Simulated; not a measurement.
# Cu4Ag4S4, PBEsol with spin-orbit coupling: a self-consistent calculation at fixed positions

Program: an electronic-structure code (development build), plane waves with its own PAW datasets. The cell is strained, with displaced atoms. It was generated, and needn't be a real material.

## Input

Lengths are in Å, energies in eV and positions fractional. Keys for the starting density, mixing and convergence are left out.

```yaml
crystal:
  lattice:
    - [4.040378, 0.055772, -0.030848]
    - [0.090919, 6.650299, 0.040034]
    - [-0.060388, 0.048076, 8.007965]
  atoms:
    - { symbol: Cu, position: [0.008067, 0.561997, 0.720426] }
    - { symbol: Cu, position: [0.0023, 0.43017, 0.223558] }
    - { symbol: Cu, position: [0.503089, 0.07301, 0.736207] }
    - { symbol: Cu, position: [0.4984, 0.921475, 0.245456] }
    - { symbol: Ag, position: [0.009274, 0.936401, 0.496944] }
    - { symbol: Ag, position: [0.994361, 0.051503, 0.00469] }
    - { symbol: Ag, position: [0.510156, 0.423468, 0.968985] }
    - { symbol: Ag, position: [0.508714, 0.574963, 0.458726] }
    - { symbol: S, position: [0.989908, 0.203768, 0.711973] }
    - { symbol: S, position: [0.996909, 0.798812, 0.213537] }
    - { symbol: S, position: [0.499213, 0.723518, 0.766172] }
    - { symbol: S, position: [0.491395, 0.284393, 0.263097] }
kpoints:
  mp_grid: { grid: [5, 3, 3], shift: [0.0, 0.5, 0.0] }
magnetization:
  noncollinear: true
  spin_orbit: true
scf:
  occupations: { method: methfessel_paxton, width: 0.0606 }
hamiltonian:
  pseudopotentials: { kind: paw_fr }
  xc: pbesol
basis:
  ecutwfc: 420
```

## Result

- Free energy: -59995.1439 eV per cell, -4999.5953 eV per atom (its zero depends on the PAW datasets)
- Energy extrapolated to zero smearing: -59995.1439 eV per cell
- Valence electrons: 176
- k-points at the start of the run: 23
- Spin: spinor wavefunctions, with every site's spin moment under 0.01 μB

Electrons near each atom are the smooth valence density's integral over a sphere (radii in Å: Cu 1.40, Ag 1.40, S 1.32). The spheres may overlap, only waves up to 11 Å⁻¹ are summed, and the values aren't ionic charges.

| Atom | Electrons |
|---|---|
| Cu 1 | 18.56 |
| Cu 2 | 18.64 |
| Cu 3 | 18.78 |
| Cu 4 | 18.79 |
| Ag 5 | 18.00 |
| Ag 6 | 18.04 |
| Ag 7 | 17.95 |
| Ag 8 | 17.94 |
| S 9 | 5.48 |
| S 10 | 5.57 |
| S 11 | 5.34 |
| S 12 | 5.42 |

Long-wave Fourier components of the smooth valence density, as the integral over the cell of the density times exp(-iG·r), in electrons:

| h k l | d, Å | Re | Im |
|---|---|---|---|
| 0 0 1 | 8.007 | -1.10 | -2.12 |
| 0 1 0 | 6.648 | 1.67 | 0.85 |
| 0 1 1 | 5.146 | 4.73 | -24.5 |
| 0 1 -1 | 5.084 | -5.17 | -24.9 |
| 1 0 0 | 4.039 | -0.01 | 0.62 |
| 0 0 2 | 4.003 | -20.0 | -4.14 |
| 1 0 -1 | 3.629 | 0.53 | 1.35 |
| 1 0 1 | 3.584 | 0.14 | 1.68 |
| 1 1 0 | 3.495 | -1.09 | -0.68 |
| 0 1 2 | 3.448 | 0.47 | -4.79 |
| 0 1 -2 | 3.411 | 4.67 | 6.06 |
| 1 -1 0 | 3.410 | -3.25 | -0.40 |
| 0 2 0 | 3.324 | 63.2 | 3.67 |
| 1 1 -1 | 3.211 | 20.3 | 2.24 |

This state isn't known to be the ground state.
